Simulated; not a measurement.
# Ti2F10Ca2, PBE: a self-consistent calculation at fixed positions

Program: an electronic-structure code (development build), plane waves with its own PAW datasets. The cell is disordered. It was generated, and needn't be a real material.

## Input

Lengths are in Å, energies in eV and positions fractional. Keys for the starting density, mixing and convergence are left out.

```yaml
crystal:
  lattice:
    - [6.830982, -0.053213, 0.724731]
    - [-1.073763, 5.69628, -0.974077]
    - [0.397646, -1.39754, 5.985681]
  atoms:
    - { symbol: Ti, position: [0.893705, 0.904675, 0.851972] }
    - { symbol: Ti, position: [0.789243, 0.755991, 0.318361] }
    - { symbol: F, position: [0.449793, 0.947994, 0.913328] }
    - { symbol: F, position: [0.673152, 0.468951, 0.90513] }
    - { symbol: F, position: [0.321042, 0.048608, 0.731467] }
    - { symbol: F, position: [0.599178, 0.127676, 0.173368] }
    - { symbol: F, position: [0.078449, 0.317744, 0.119759] }
    - { symbol: F, position: [0.903981, 0.381814, 0.955676] }
    - { symbol: F, position: [0.139438, 0.166854, 0.307602] }
    - { symbol: F, position: [0.401685, 0.272882, 0.111254] }
    - { symbol: F, position: [0.019748, 0.274774, 0.64279] }
    - { symbol: F, position: [0.761649, 0.283989, 0.587669] }
    - { symbol: Ca, position: [0.303355, 0.769519, 0.262358] }
    - { symbol: Ca, position: [0.416675, 0.459322, 0.611161] }
kpoints:
  mp_grid: { grid: [3, 4, 3], shift: [0.5, 0.0, 0.5] }
magnetization:
  spin_polarized: false
scf:
  occupations: { method: fermi_dirac }
  lower_state_search: "off"
hamiltonian:
  pseudopotentials: { kind: paw }
  xc: pbe
basis:
  ecutwfc: 420
```

## Result

- Free energy: -16699.3238 eV per cell, -1192.8088 eV per atom (its zero depends on the PAW datasets)
- Energy extrapolated to zero smearing: -16699.0119 eV per cell
- Valence electrons: 114
- k-points at the start of the run: 19
- Spin: not polarised

Electrons near each atom are the smooth valence density's integral over a sphere (radii in Å: Ti 1.40, F 0.96, Ca 1.40). The spheres may overlap, only waves up to 11 Å⁻¹ are summed, and the values aren't ionic charges.

| Atom | Electrons |
|---|---|
| Ti 1 | 10.14 |
| Ti 2 | 10.28 |
| F 3 | 6.59 |
| F 4 | 6.57 |
| F 5 | 6.59 |
| F 6 | 6.56 |
| F 7 | 6.55 |
| F 8 | 6.56 |
| F 9 | 6.57 |
| F 10 | 6.57 |
| F 11 | 6.56 |
| F 12 | 6.57 |
| Ca 13 | 8.24 |
| Ca 14 | 8.22 |

Long-wave Fourier components of the smooth valence density, as its integral over the cell times exp(-iG·r), in electrons:

| h k l | d, Å | Re | Im |
|---|---|---|---|
| 1 0 0 | 6.689 | 0.09 | 3.67 |
| 0 0 1 | 5.638 | 12.4 | -0.62 |
| 0 1 0 | 5.340 | 4.94 | -20.4 |
| 0 1 -1 | 4.887 | -1.81 | -1.80 |
| 1 0 1 | 4.533 | -8.80 | 4.80 |
| 1 -1 0 | 4.530 | 4.76 | -2.21 |
| 1 -1 1 | 4.455 | -4.41 | -7.76 |
| 1 0 -1 | 4.119 | 4.26 | 2.10 |
| 1 1 0 | 3.890 | -8.01 | -12.1 |
| 1 1 -1 | 3.580 | -16.8 | -10.9 |
| 2 0 0 | 3.345 | -1.24 | 17.6 |
| 0 1 1 | 3.312 | 8.08 | -3.69 |
| 2 -1 1 | 3.107 | 7.45 | -0.68 |
| 2 -1 0 | 3.056 | 14.9 | 18.0 |

This state isn't known to be the ground state.
